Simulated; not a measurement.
# PbTiO3, a composed functional: a self-consistent calculation at fixed positions

Program: an electronic-structure code (development build), plane waves with its own PAW datasets. The cell matches entry 2107529 of the Crystallography Open Database, at 0.973 times its volume per atom.

## Input

Lengths are in Å, energies in eV and positions fractional. Keys for the starting density, mixing and convergence are left out.

```yaml
crystal:
  lattice:
    - [3.927427, 0.0, 0.0]
    - [0.0, 3.927427, 0.0]
    - [0.0, 0.0, 3.927427]
  atoms:
    - { symbol: Pb, position: [0.0, 0.0, 0.0] }
    - { symbol: Ti, position: [0.5, 0.5, 0.5] }
    - { symbol: O, position: [0.0, 0.5, 0.5] }
    - { symbol: O, position: [0.5, 0.0, 0.5] }
    - { symbol: O, position: [0.5, 0.5, 0.0] }
kpoints:
  mp_grid: { grid: [5, 5, 5], shift: [0.0, 0.0, 0.0] }
magnetization:
  spin_polarized: false
scf:
  occupations: { method: fermi_dirac }
  lower_state_search: "off"
hamiltonian:
  pseudopotentials: { kind: paw }
  xc:
    exchange: { pbe: { weight: 1.0, kappa: 1.247, mu: 0.1799 } }
    correlation: lda
basis:
  ecutwfc: 420
```

## Result

- Free energy: -16179.2368 eV per cell, -3235.8474 eV per atom (its zero depends on the PAW datasets)
- Energy extrapolated to zero smearing: -16179.2368 eV per cell
- Valence electrons: 44
- k-points at the start of the run: 10
- Spin: not polarised

Electrons near each atom are the smooth valence density's integral over a sphere (radii in Å: Pb 1.40, Ti 1.40, O 0.95). The spheres may overlap, only waves up to 11 Å⁻¹ are summed, and the values aren't ionic charges.

| Atom | Electrons |
|---|---|
| Pb 1 | 11.81 |
| Ti 2 | 11.93 |
| O 3 | 5.74 |
| O 4 | 5.74 |
| O 5 | 5.74 |

Long-wave Fourier components of the smooth valence density, as its integral over the cell times exp(-iG·r), in electrons:

| h k l | d, Å | Re | Im |
|---|---|---|---|
| 0 0 1 | 3.927 | -4.39 | 0.00 |
| 0 1 0 | 3.927 | -4.39 | 0.00 |
| 1 0 0 | 3.927 | -4.39 | 0.00 |
| 0 1 1 | 2.777 | 9.30 | 0.00 |
| 0 1 -1 | 2.777 | 9.30 | 0.00 |
| 1 0 1 | 2.777 | 9.30 | 0.00 |
| 1 0 -1 | 2.777 | 9.30 | 0.00 |
| 1 1 0 | 2.777 | 9.30 | 0.00 |
| 1 -1 0 | 2.777 | 9.30 | 0.00 |
| 1 1 1 | 2.268 | 10.5 | 0.00 |
| 1 1 -1 | 2.268 | 10.5 | 0.00 |
| 1 -1 1 | 2.268 | 10.5 | 0.00 |
| 1 -1 -1 | 2.268 | 10.5 | 0.00 |
| 0 0 2 | 1.964 | 17.8 | 0.00 |

This state isn't known to be the ground state.
